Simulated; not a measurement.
# ReO6MgSr2, PBE: a self-consistent calculation at fixed positions

Program: an electronic-structure code (development build), plane waves with its own PAW datasets. The cell is strained, with displaced atoms. It was generated, and needn't be a real material.

## Input

Lengths are in Å, energies in eV and positions fractional. Keys for the starting density, mixing and convergence are left out.

```yaml
crystal:
  lattice:
    - [0.0074, 5.444689, 0.082924]
    - [5.475846, 0.0074, -0.093709]
    - [2.808262, 2.667074, -3.935062]
  atoms:
    - { symbol: Re, position: [0.027971, 0.011472, 0.994785] }
    - { symbol: O, position: [0.23792, 0.228114, 0.021983] }
    - { symbol: O, position: [0.238855, 0.751793, 0.011819] }
    - { symbol: O, position: [0.767319, 0.730364, 0.004378] }
    - { symbol: O, position: [0.782098, 0.229284, 0.010073] }
    - { symbol: Mg, position: [0.469347, 0.484256, 0.044626] }
    - { symbol: O, position: [0.248793, 0.225779, 0.528628] }
    - { symbol: O, position: [0.762686, 0.76551, 0.476791] }
    - { symbol: Sr, position: [0.784917, 0.292244, 0.441074] }
    - { symbol: Sr, position: [0.247427, 0.749172, 0.512946] }
kpoints:
  mp_grid: { grid: [4, 4, 5], shift: [0.5, 0.5, 0.0] }
magnetization:
  spin_polarized: false
scf:
  occupations: { method: fermi_dirac }
  lower_state_search: "off"
hamiltonian:
  pseudopotentials: { kind: paw }
  xc: pbe
basis:
  ecutwfc: 420
```

## Result

- Free energy: -23292.9987 eV per cell, -2329.2999 eV per atom (its zero depends on the PAW datasets)
- Energy extrapolated to zero smearing: -23292.9268 eV per cell
- Valence electrons: 81
- k-points at the start of the run: 40
- Spin: not polarised

Electrons near each atom are the smooth valence density's integral over a sphere (radii in Å: Re 1.40, O 0.95, Mg 1.40, Sr 1.40). The spheres may overlap, only waves up to 11 Å⁻¹ are summed, and the values aren't ionic charges.

| Atom | Electrons |
|---|---|
| Re 1 | 15.64 |
| O 2 | 5.91 |
| O 3 | 5.88 |
| O 4 | 5.75 |
| O 5 | 5.84 |
| Mg 6 | 10.21 |
| O 7 | 5.86 |
| O 8 | 5.76 |
| Sr 9 | 8.15 |
| Sr 10 | 8.08 |

Long-wave Fourier components of the smooth valence density, as its integral over the cell times exp(-iG·r), in electrons:

| h k l | d, Å | Re | Im |
|---|---|---|---|
| 0 1 1 | 4.564 | 2.30 | 1.11 |
| 1 0 0 | 4.538 | 7.19 | -3.62 |
| 0 1 0 | 4.420 | 2.95 | -1.11 |
| 1 0 1 | 4.411 | 6.97 | -1.00 |
| 0 0 1 | 3.927 | 16.3 | -4.98 |
| 1 1 1 | 3.866 | 15.8 | -2.36 |
| 1 -1 0 | 3.853 | 16.1 | -1.53 |
| 1 -1 -1 | 2.815 | 13.7 | 0.89 |
| 1 1 2 | 2.759 | 13.4 | -3.14 |
| 1 1 0 | 2.751 | 13.1 | -2.64 |
| 0 2 1 | 2.737 | 13.9 | -3.97 |
| 2 0 1 | 2.721 | 13.9 | -0.19 |
| 1 -1 1 | 2.690 | 13.4 | -0.09 |
| 0 1 2 | 2.394 | 0.81 | 3.13 |

This state isn't known to be the ground state.
